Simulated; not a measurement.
# NH3, PBE: a self-consistent calculation at fixed positions

Program: an electronic-structure code (development build), plane waves with its own PAW datasets. The system is an isolated atom, molecule or cluster in a periodic box.

## Input

Lengths are in Å, energies in eV and positions fractional. Keys for the starting density, mixing and convergence are left out.

```yaml
crystal:
  lattice:
    - [12.680716, 0.0, 0.0]
    - [0.0, 12.648702, 0.0]
    - [0.0, 0.0, 11.559659]
  atoms:
    - { symbol: "N", position: [0.49424228, 0.514111094, 0.47962673] }
    - { symbol: H, position: [0.562775383, 0.533236914, 0.52037327] }
    - { symbol: H, position: [0.476227796, 0.438331234, 0.500522557] }
    - { symbol: H, position: [0.437224617, 0.561668766, 0.515204326] }
kpoints:
  mp_grid: { grid: [1, 1, 1], shift: [0.0, 0.0, 0.0] }
magnetization:
  spin_polarized: false
scf:
  occupations: { method: gaussian, width: 0.0109 }
  lower_state_search: "off"
hamiltonian:
  pseudopotentials: { kind: paw }
  xc: pbe
total_charge: -1
basis:
  ecutwfc: 420
```

## Result

- Free energy: -433.9237 eV per cell, -108.4809 eV per atom (its zero depends on the PAW datasets)
- Energy extrapolated to zero smearing: -433.9206 eV per cell
- Valence electrons: 9
- k-points at the start of the run: 1
- Spin: not polarised

Electrons near each atom are the smooth valence density's integral over a sphere (radii in Å: N 1.02, H 0.66). The spheres may overlap, only waves up to 11 Å⁻¹ are summed, and the values aren't ionic charges.

| Atom | Electrons |
|---|---|
| N 1 | 5.43 |
| H 2 | 0.96 |
| H 3 | 0.97 |
| H 4 | 0.95 |

Long-wave Fourier components of the smooth valence density, as its integral over the cell times exp(-iG·r), in electrons:

| h k l | d, Å | Re | Im |
|---|---|---|---|
| 1 0 0 | 12.681 | -7.74 | -0.33 |
| 0 1 0 | 12.649 | -7.71 | 0.65 |
| 0 0 1 | 11.560 | -7.78 | -0.44 |
| 1 1 0 | 8.955 | 7.40 | -0.32 |
| 1 -1 0 | 8.955 | 7.35 | 0.88 |
| 1 0 1 | 8.543 | 7.36 | 0.82 |
| 1 0 -1 | 8.543 | 7.42 | -0.21 |
| 0 1 1 | 8.533 | 7.39 | -0.11 |
| 0 1 -1 | 8.533 | 7.35 | -1.13 |
| 1 1 1 | 7.079 | -7.07 | -0.22 |
| 1 1 -1 | 7.079 | -7.08 | 0.82 |
| 1 -1 1 | 7.079 | -6.97 | -1.37 |
| 1 -1 -1 | 7.079 | -7.08 | -0.33 |
| 2 0 0 | 6.340 | 6.79 | 0.58 |

This state isn't known to be the ground state.
